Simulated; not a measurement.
# Ga4Si2O6, PBE: a self-consistent calculation at fixed positions

Program: an electronic-structure code (development build), plane waves with its own PAW datasets. The cell is a known structure type with other elements put in, then strained and with its atoms displaced. It was generated, and needn't be a real material.

## Input

Lengths are in Å, energies in eV and positions fractional. Keys for the starting density, mixing and convergence are left out.

```yaml
crystal:
  lattice:
    - [-0.038789, 5.704584, 0.072932]
    - [4.963832, -2.886007, -0.036258]
    - [-0.000206, -0.062742, -4.853483]
  atoms:
    - { symbol: Ga, position: [0.539554, 0.360735, 0.999486] }
    - { symbol: Ga, position: [0.501289, 0.669168, 0.498447] }
    - { symbol: Ga, position: [0.158406, 0.638111, 0.003011] }
    - { symbol: Ga, position: [0.831755, 0.347278, 0.520139] }
    - { symbol: Si, position: [0.173427, 0.031076, 0.506992] }
    - { symbol: Si, position: [0.843325, 0.002965, 0.034189] }
    - { symbol: O, position: [0.452139, 0.295541, 0.568843] }
    - { symbol: O, position: [0.612564, 0.767379, 0.090906] }
    - { symbol: O, position: [0.163684, 0.685428, 0.598677] }
    - { symbol: O, position: [0.848447, 0.291209, 0.104571] }
    - { symbol: O, position: [0.07844, 0.997237, 0.17992] }
    - { symbol: O, position: [0.902733, 0.054244, 0.646871] }
kpoints:
  mp_grid: { grid: [4, 4, 4], shift: [0.5, 0.5, 0.5] }
magnetization:
  spin_polarized: false
scf:
  occupations: { method: fermi_dirac }
  lower_state_search: "off"
hamiltonian:
  pseudopotentials: { kind: paw }
  xc: pbe
basis:
  ecutwfc: 420
```

## Result

- Free energy: -19800.8720 eV per cell, -1650.0727 eV per atom (its zero depends on the PAW datasets)
- Energy extrapolated to zero smearing: -19800.8267 eV per cell
- Valence electrons: 96
- k-points at the start of the run: 32
- Spin: not polarised

Electrons near each atom are the smooth valence density's integral over a sphere (radii in Å: Ga 1.40, Si 1.40, O 0.95). The spheres may overlap, only waves up to 11 Å⁻¹ are summed, and the values aren't ionic charges.

| Atom | Electrons |
|---|---|
| Ga 1 | 12.14 |
| Ga 2 | 12.25 |
| Ga 3 | 12.34 |
| Ga 4 | 12.53 |
| Si 5 | 6.03 |
| Si 6 | 8.39 |
| O 7 | 5.94 |
| O 8 | 6.11 |
| O 9 | 5.74 |
| O 10 | 5.90 |
| O 11 | 6.07 |
| O 12 | 5.80 |

Long-wave Fourier components of the smooth valence density, as its integral over the cell times exp(-iG·r), in electrons:

| h k l | d, Å | Re | Im |
|---|---|---|---|
| 1 -1 0 | 4.970 | -5.52 | 3.00 |
| 0 1 0 | 4.944 | -15.4 | -1.57 |
| 1 0 0 | 4.911 | -2.34 | 5.22 |
| 0 0 1 | 4.852 | -1.21 | -0.75 |
| 1 -1 -1 | 3.511 | -1.08 | -4.18 |
| 1 0 -1 | 3.491 | -0.17 | -3.79 |
| 0 1 -1 | 3.464 | -2.44 | 4.36 |
| 0 1 1 | 3.462 | 1.13 | -1.23 |
| 1 -1 1 | 3.434 | 0.14 | -10.5 |
| 1 0 1 | 3.414 | 3.41 | -4.82 |
| 1 -2 0 | 2.871 | 34.1 | 3.12 |
| 2 -1 0 | 2.851 | -25.8 | 4.12 |
| 1 1 0 | 2.837 | 28.3 | -1.41 |
| 2 -1 -1 | 2.486 | 11.4 | 20.4 |

This state isn't known to be the ground state.
